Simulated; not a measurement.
# GeNRb3, r2SCAN: a self-consistent calculation at fixed positions

Program: an electronic-structure code (development build), plane waves with its own PAW datasets. The cell is a known structure type with other elements put in, at an estimated volume. It was generated, and needn't be a real material.

## Input

Lengths are in Å, energies in eV and positions fractional. Keys for the starting density, mixing and convergence are left out.

```yaml
crystal:
  lattice:
    - [5.318514, 0.0, 0.0]
    - [0.0, 5.318514, 0.0]
    - [0.0, 0.0, 5.318514]
  atoms:
    - { symbol: Ge, position: [0.0, 0.0, 0.0] }
    - { symbol: "N", position: [0.5, 0.5, 0.5] }
    - { symbol: Rb, position: [0.5, 0.5, 0.0] }
    - { symbol: Rb, position: [0.0, 0.5, 0.5] }
    - { symbol: Rb, position: [0.5, 0.0, 0.5] }
kpoints:
  mp_grid: { grid: [4, 4, 4], shift: [0.0, 0.0, 0.0] }
magnetization:
  spin_polarized: false
scf:
  occupations: { method: fermi_dirac, width: 0.0919 }
  lower_state_search: "off"
hamiltonian:
  pseudopotentials: { kind: paw }
  xc: r2scan
basis:
  ecutwfc: 500
```

## Result

- Free energy: -14517.5192 eV per cell, -2903.5038 eV per atom (its zero depends on the PAW datasets)
- Energy extrapolated to zero smearing: -14517.3945 eV per cell
- Valence electrons: 46
- k-points at the start of the run: 10
- Spin: not polarised

Electrons near each atom are the smooth valence density's integral over a sphere (radii in Å: Ge 1.40, N 1.02, Rb 1.40). The spheres may overlap, only waves up to 11 Å⁻¹ are summed, and the values aren't ionic charges.

| Atom | Electrons |
|---|---|
| Ge 1 | 12.59 |
| N 2 | 4.52 |
| Rb 3 | 7.55 |
| Rb 4 | 7.55 |
| Rb 5 | 7.55 |

Long-wave Fourier components of the smooth valence density, as its integral over the cell times exp(-iG·r), in electrons:

| h k l | d, Å | Re | Im |
|---|---|---|---|
| 0 0 1 | 5.319 | 0.82 | 0.00 |
| 0 1 0 | 5.319 | 0.82 | 0.00 |
| 1 0 0 | 5.319 | 0.82 | 0.00 |
| 0 1 1 | 3.761 | 9.66 | 0.00 |
| 0 1 -1 | 3.761 | 9.66 | 0.00 |
| 1 0 1 | 3.761 | 9.66 | 0.00 |
| 1 0 -1 | 3.761 | 9.66 | 0.00 |
| 1 1 0 | 3.761 | 9.66 | 0.00 |
| 1 -1 0 | 3.761 | 9.66 | 0.00 |
| 1 1 1 | 3.071 | 19.1 | 0.00 |
| 1 1 -1 | 3.071 | 19.1 | 0.00 |
| 1 -1 1 | 3.071 | 19.1 | 0.00 |
| 1 -1 -1 | 3.071 | 19.1 | 0.00 |
| 0 0 2 | 2.659 | 22.5 | 0.00 |

This state isn't known to be the ground state.
